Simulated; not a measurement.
# Pr4S8Mg2, PBE: a self-consistent calculation at fixed positions

Program: an electronic-structure code (development build), plane waves with its own PAW datasets. The cell is a known structure type with other elements put in, then strained and with its atoms displaced. It was generated, and needn't be a real material.

## Input

Lengths are in Å, energies in eV and positions fractional. Keys for the starting density, mixing and convergence are left out.

```yaml
crystal:
  lattice:
    - [0.062398, 5.445508, 5.472353]
    - [5.707725, -0.025942, 5.560693]
    - [5.658919, 5.485042, 0.022864]
  atoms:
    - { symbol: Pr, position: [0.635221, 0.627797, 0.617186] }
    - { symbol: Pr, position: [0.135299, 0.621962, 0.610053] }
    - { symbol: Pr, position: [0.604424, 0.62261, 0.116822] }
    - { symbol: Pr, position: [0.634227, 0.134296, 0.639743] }
    - { symbol: S, position: [0.402422, 0.342239, 0.388744] }
    - { symbol: S, position: [0.356939, 0.903953, 0.87702] }
    - { symbol: S, position: [0.37634, 0.365514, 0.904602] }
    - { symbol: S, position: [0.868396, 0.388236, 0.887484] }
    - { symbol: S, position: [0.892697, 0.378181, 0.377147] }
    - { symbol: S, position: [0.899536, 0.862359, 0.859225] }
    - { symbol: S, position: [0.362415, 0.877267, 0.378459] }
    - { symbol: S, position: [0.861238, 0.900999, 0.380995] }
    - { symbol: Mg, position: [0.037561, 0.989422, 0.998052] }
    - { symbol: Mg, position: [0.269767, 0.242541, 0.237804] }
kpoints:
  mp_grid: { grid: [3, 3, 3], shift: [0.0, 0.0, 0.0] }
magnetization:
  spin_polarized: false
scf:
  occupations: { method: fermi_dirac }
  lower_state_search: "off"
hamiltonian:
  pseudopotentials: { kind: paw }
  xc: pbe
basis:
  ecutwfc: 420
```

## Result

- Free energy: -38823.0515 eV per cell, -2773.0751 eV per atom (its zero depends on the PAW datasets)
- Energy extrapolated to zero smearing: -38822.1337 eV per cell
- Valence electrons: 120
- k-points at the start of the run: 14
- Spin: not polarised

Electrons near each atom are the smooth valence density's integral over a sphere (radii in Å: Pr 1.40, S 1.32, Mg 1.40). The spheres may overlap, only waves up to 11 Å⁻¹ are summed, and the values aren't ionic charges.

| Atom | Electrons |
|---|---|
| Pr 1 | 10.43 |
| Pr 2 | 10.47 |
| Pr 3 | 10.47 |
| Pr 4 | 10.50 |
| S 5 | 5.47 |
| S 6 | 5.58 |
| S 7 | 5.48 |
| S 8 | 5.46 |
| S 9 | 5.41 |
| S 10 | 5.40 |
| S 11 | 5.45 |
| S 12 | 5.43 |
| Mg 13 | 9.35 |
| Mg 14 | 9.40 |

Long-wave Fourier components of the smooth valence density, as its integral over the cell times exp(-iG·r), in electrons:

| h k l | d, Å | Re | Im |
|---|---|---|---|
| 0 1 0 | 6.464 | -4.41 | 4.24 |
| 1 1 1 | 6.422 | -5.74 | -7.93 |
| 0 0 1 | 6.390 | -5.03 | 5.72 |
| 1 0 0 | 6.328 | -6.98 | 2.58 |
| 0 1 1 | 5.651 | -0.66 | -0.44 |
| 1 1 0 | 5.504 | 1.54 | -0.69 |
| 1 0 1 | 5.478 | -3.26 | -1.60 |
| 1 2 1 | 3.983 | 15.6 | 0.89 |
| 1 1 2 | 3.938 | 15.5 | -3.49 |
| 1 -1 0 | 3.928 | 14.8 | -5.84 |
| 0 1 -1 | 3.906 | 15.5 | -0.99 |
| 1 0 -1 | 3.904 | 15.1 | -5.25 |
| 2 1 1 | 3.860 | 14.4 | -0.99 |
| 0 2 1 | 3.410 | 16.7 | 17.6 |

This state isn't known to be the ground state.
